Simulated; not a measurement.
# Si2Pd2Sr, r2SCAN: a self-consistent calculation at fixed positions

Program: an electronic-structure code (development build), plane waves with its own PAW datasets. The cell is a crystal's, with a point defect. It was generated, and needn't be a real material.

## Input

Lengths are in Å, energies in eV and positions fractional. Keys for the starting density, mixing and convergence are left out.

```yaml
crystal:
  lattice:
    - [-0.000342, 4.338166, 0.000142]
    - [4.339984, -0.000342, 0.000225]
    - [2.169563, 2.168749, -4.972704]
  atoms:
    - { symbol: Si, position: [0.389953, 0.377089, 0.251374] }
    - { symbol: Pd, position: [0.620006, 0.626166, 0.761587] }
    - { symbol: Sr, position: [0.986002, 0.996241, 0.016819] }
    - { symbol: Si, position: [0.725772, 0.245033, 0.520666] }
    - { symbol: Pd, position: [0.231822, 0.743675, 0.511892] }
kpoints:
  mp_grid: { grid: [5, 5, 4], shift: [0.0, 0.0, 0.5] }
magnetization:
  spin_polarized: false
scf:
  occupations: { method: gaussian, width: 0.0482 }
  lower_state_search: "off"
hamiltonian:
  pseudopotentials: { kind: paw }
  xc: r2scan
basis:
  ecutwfc: 500
```

## Result

- Free energy: -18807.3737 eV per cell, -3761.4747 eV per atom (its zero depends on the PAW datasets)
- Energy extrapolated to zero smearing: -18807.3721 eV per cell
- Valence electrons: 54
- k-points at the start of the run: 50
- Spin: not polarised

Electrons near each atom are the smooth valence density's integral over a sphere (radii in Å: Si 1.40, Pd 1.40, Sr 1.40). The spheres may overlap, only waves up to 11 Å⁻¹ are summed, and the values aren't ionic charges.

| Atom | Electrons |
|---|---|
| Si 1 | 3.45 |
| Pd 2 | 17.64 |
| Sr 3 | 8.08 |
| Si 4 | 3.37 |
| Pd 5 | 17.50 |

Long-wave Fourier components of the smooth valence density, as its integral over the cell times exp(-iG·r), in electrons:

| h k l | d, Å | Re | Im |
|---|---|---|---|
| 0 0 1 | 4.973 | -9.47 | 13.4 |
| 0 1 0 | 3.978 | -5.56 | 20.7 |
| 0 1 1 | 3.978 | -6.16 | -20.2 |
| 1 0 0 | 3.977 | -4.33 | -3.07 |
| 1 0 1 | 3.976 | -5.91 | 3.94 |
| 1 -1 0 | 3.068 | 4.70 | -0.36 |
| 1 1 1 | 3.068 | 4.70 | -1.71 |
| 0 1 -1 | 2.635 | 12.2 | -1.88 |
| 0 1 2 | 2.634 | 11.4 | 1.09 |
| 1 0 -1 | 2.634 | 9.01 | 18.0 |
| 1 0 2 | 2.634 | 10.5 | -18.0 |
| 1 -1 1 | 2.611 | 15.1 | 9.52 |
| 1 -1 -1 | 2.611 | 15.8 | -7.29 |
| 1 1 0 | 2.611 | 15.0 | -7.56 |

This state isn't known to be the ground state.
